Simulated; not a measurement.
# S7RbP2In, r2SCAN: a self-consistent calculation at fixed positions

Program: an electronic-structure code (development build), plane waves with its own PAW datasets. The cell is a known structure type with other elements put in, then strained and with its atoms displaced. It was generated, and needn't be a real material.

## Input

Lengths are in Å, energies in eV and positions fractional. Keys for the starting density, mixing and convergence are left out.

```yaml
crystal:
  lattice:
    - [4.642932, 5.268534, -0.075742]
    - [4.571077, -5.205458, -0.055627]
    - [1.123097, 0.019636, -6.393974]
  atoms:
    - { symbol: S, position: [0.707976, 0.630292, 0.306087] }
    - { symbol: S, position: [0.371391, 0.286645, 0.714979] }
    - { symbol: S, position: [0.887237, 0.523432, 0.80086] }
    - { symbol: S, position: [0.482525, 0.099685, 0.182746] }
    - { symbol: Rb, position: [0.923194, 0.087316, 0.494954] }
    - { symbol: P, position: [0.953692, 0.637369, 0.088884] }
    - { symbol: P, position: [0.357526, 0.047087, 0.921247] }
    - { symbol: In, position: [0.502015, 0.502181, 0.99167] }
    - { symbol: S, position: [0.023979, 0.966458, 0.987711] }
    - { symbol: S, position: [0.168594, 0.520336, 0.249887] }
    - { symbol: S, position: [0.479869, 0.826106, 0.740563] }
kpoints:
  mp_grid: { grid: [3, 3, 3], shift: [0.5, 0.0, 0.0] }
magnetization:
  spin_polarized: false
scf:
  occupations: { method: fermi_dirac, width: 0.0356 }
  lower_state_search: "off"
hamiltonian:
  pseudopotentials: { kind: paw }
  xc: r2scan
basis:
  ecutwfc: 500
```

## Result

- Free energy: -16754.9257 eV per cell, -1523.1751 eV per atom (its zero depends on the PAW datasets)
- Energy extrapolated to zero smearing: -16754.9257 eV per cell
- Valence electrons: 74
- k-points at the start of the run: 14
- Spin: not polarised

Electrons near each atom are the smooth valence density's integral over a sphere (radii in Å: S 1.32, Rb 1.40, P 1.39, In 1.40). The spheres may overlap, only waves up to 11 Å⁻¹ are summed, and the values aren't ionic charges.

| Atom | Electrons |
|---|---|
| S 1 | 5.34 |
| S 2 | 5.48 |
| S 3 | 5.23 |
| S 4 | 5.34 |
| Rb 5 | 7.44 |
| P 6 | 4.97 |
| P 7 | 5.14 |
| In 8 | 11.20 |
| S 9 | 5.27 |
| S 10 | 5.31 |
| S 11 | 5.25 |

Long-wave Fourier components of the smooth valence density, as its integral over the cell times exp(-iG·r), in electrons:

| h k l | d, Å | Re | Im |
|---|---|---|---|
| 1 0 0 | 6.892 | -7.04 | -0.23 |
| 0 1 0 | 6.805 | -7.08 | 0.94 |
| 0 0 1 | 6.377 | 16.0 | 0.93 |
| 1 -1 0 | 5.237 | 11.6 | -5.68 |
| 1 0 1 | 5.060 | -7.72 | -9.21 |
| 0 1 1 | 5.012 | -6.78 | 7.36 |
| 1 1 0 | 4.526 | 0.20 | -0.75 |
| 1 0 -1 | 4.376 | -11.9 | -0.64 |
| 0 1 -1 | 4.362 | -11.0 | 1.19 |
| 1 1 1 | 4.067 | 8.35 | 1.68 |
| 1 -1 1 | 4.054 | 5.15 | -10.2 |
| 1 -1 -1 | 4.040 | 3.80 | -12.4 |
| 2 0 0 | 3.446 | 17.4 | 9.45 |
| 1 1 -1 | 3.403 | -2.04 | 0.26 |

This state isn't known to be the ground state.
